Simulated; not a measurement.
# CrPb3, HSE06: a self-consistent calculation at fixed positions

Program: an electronic-structure code (development build), plane waves with its own PAW datasets. The cell is a known structure type with other elements put in, then strained and with its atoms displaced. It was generated, and needn't be a real material.

## Input

Lengths are in Å, energies in eV and positions fractional. Keys for the starting density, mixing and convergence are left out.

```yaml
crystal:
  lattice:
    - [4.584222, -0.015716, 0.009771]
    - [-0.015716, 4.618568, -0.055578]
    - [0.009771, -0.055578, 4.580533]
  atoms:
    - { symbol: Cr, position: [0.022725, 0.966864, 0.996744], spin: 3.0 }
    - { symbol: Pb, position: [0.057223, 0.470133, 0.518357] }
    - { symbol: Pb, position: [0.584112, 0.019967, 0.508133] }
    - { symbol: Pb, position: [0.53355, 0.421128, 0.052567] }
kpoints:
  mp_grid: { grid: [2, 2, 2], shift: [0, 0, 0] }
magnetization:
  spin_polarized: true
scf:
  occupations: { method: fermi_dirac }
hamiltonian:
  pseudopotentials: { kind: paw }
  xc: hse06
basis:
  ecutwfc: 420
```

## Result

The hybrid ran on the mesh above. Its free energy and density were then corrected to a 4×4×4 mesh, by adding the change that a PBE run showed between the two meshes.

- Free energy: -39105.2549 eV per cell, -9776.3137 eV per atom (its zero depends on the PAW datasets)
- Valence electrons: 56
- k-points at the start of the run: 8
- Spin: collinear
- Total spin moment of the cell: about 4.7 μB

Electrons near each atom are the smooth valence density's integral over a sphere (radii in Å: Cr 1.40, Pb 1.40). The spheres may overlap, only waves up to 11 Å⁻¹ are summed, and the values aren't ionic charges. The spin moments are the program's own, from other spheres that don't overlap.

| Atom | Electrons | Spin moment, μB |
|---|---|---|
| Cr 1 | 12.92 | 4.24 |
| Pb 2 | 12.11 | -0.04 |
| Pb 3 | 12.16 | -0.03 |
| Pb 4 | 12.15 | -0.02 |

Long-wave Fourier components of the smooth valence density, as its integral over the cell times exp(-iG·r), in electrons:

| h k l | d, Å | Re | Im |
|---|---|---|---|
| 0 1 0 | 4.617 | 2.25 | -5.81 |
| 1 0 0 | 4.584 | 2.01 | 2.13 |
| 0 0 1 | 4.580 | 0.68 | -1.40 |
| 0 1 -1 | 3.292 | 3.90 | -1.12 |
| 1 -1 0 | 3.264 | 1.08 | -1.23 |
| 1 0 1 | 3.247 | 2.43 | 2.25 |
| 1 1 0 | 3.242 | 3.24 | 9.22 |
| 1 0 -1 | 3.233 | 1.06 | -4.30 |
| 0 1 1 | 3.213 | 1.73 | 2.92 |
| 1 -1 1 | 2.684 | 22.8 | -15.5 |
| 1 1 -1 | 2.664 | 25.9 | 0.08 |
| 1 -1 -1 | 2.633 | 25.9 | -10.4 |
| 1 1 1 | 2.629 | 26.1 | -5.52 |
| 0 2 0 | 2.309 | 20.3 | 8.23 |

This state isn't known to be the ground state.
